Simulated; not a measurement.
# Ge3Sm, PBE: a self-consistent calculation at fixed positions

Program: an electronic-structure code (development build), plane waves with its own PAW datasets. The cell is a known structure type with other elements put in, then strained and with its atoms displaced. It was generated, and needn't be a real material.

## Input

Lengths are in Å, energies in eV and positions fractional. Keys for the starting density, mixing and convergence are left out.

```yaml
crystal:
  lattice:
    - [4.18114, 0.018193, 0.014621]
    - [0.018193, 4.312068, -0.035801]
    - [0.014621, -0.035801, 4.32291]
  atoms:
    - { symbol: Ge, position: [0.071127, 0.473598, 0.49538] }
    - { symbol: Ge, position: [0.494066, 0.966381, 0.494084] }
    - { symbol: Ge, position: [0.495832, 0.502133, 0.972086] }
    - { symbol: Sm, position: [0.012291, 0.985194, 0.988975] }
kpoints:
  mp_grid: { grid: [4, 4, 4], shift: [0.0, 0.5, 0.5] }
magnetization:
  spin_polarized: true
scf:
  occupations: { method: fermi_dirac, width: 0.0268 }
hamiltonian:
  pseudopotentials: { kind: paw }
  xc: pbe
basis:
  ecutwfc: 420
```

## Result

- Free energy: -21130.9551 eV per cell, -5282.7388 eV per atom (its zero depends on the PAW datasets)
- Energy extrapolated to zero smearing: -21130.9486 eV per cell
- Valence electrons: 58
- k-points at the start of the run: 32
- Spin: collinear
- Total spin moment of the cell: about 5.8 μB

Electrons near each atom are the smooth valence density's integral over a sphere (radii in Å: Ge 1.40, Sm 1.40). The spheres may overlap, only waves up to 11 Å⁻¹ are summed, and the values aren't ionic charges. The spin moments are the program's own, from other spheres that don't overlap.

| Atom | Electrons | Spin moment, μB |
|---|---|---|
| Ge 1 | 12.91 | -0.02 |
| Ge 2 | 12.89 | 0.02 |
| Ge 3 | 12.90 | 0.02 |
| Sm 4 | 13.93 | 5.46 |

Long-wave Fourier components of the smooth valence density, as its integral over the cell times exp(-iG·r), in electrons:

| h k l | d, Å | Re | Im |
|---|---|---|---|
| 0 0 1 | 4.322 | -0.04 | 2.04 |
| 0 1 0 | 4.311 | 0.00 | 1.73 |
| 1 0 0 | 4.181 | -1.08 | -6.46 |
| 0 1 -1 | 3.078 | -0.64 | 1.69 |
| 0 1 1 | 3.027 | -0.82 | -0.65 |
| 1 0 1 | 3.016 | 0.02 | 2.63 |
| 1 1 0 | 3.014 | -0.30 | 0.55 |
| 1 0 -1 | 2.995 | 0.08 | 4.58 |
| 1 -1 0 | 2.989 | 0.75 | 6.12 |
| 1 1 -1 | 2.480 | 32.0 | -2.58 |
| 1 -1 1 | 2.477 | 30.9 | -4.77 |
| 1 1 1 | 2.465 | 31.7 | 2.46 |
| 1 -1 -1 | 2.439 | 30.1 | -9.61 |
| 0 0 2 | 2.161 | 28.4 | 4.51 |

This state isn't known to be the ground state. An open f shell has many self-consistent states, and a run often ends in a higher one.
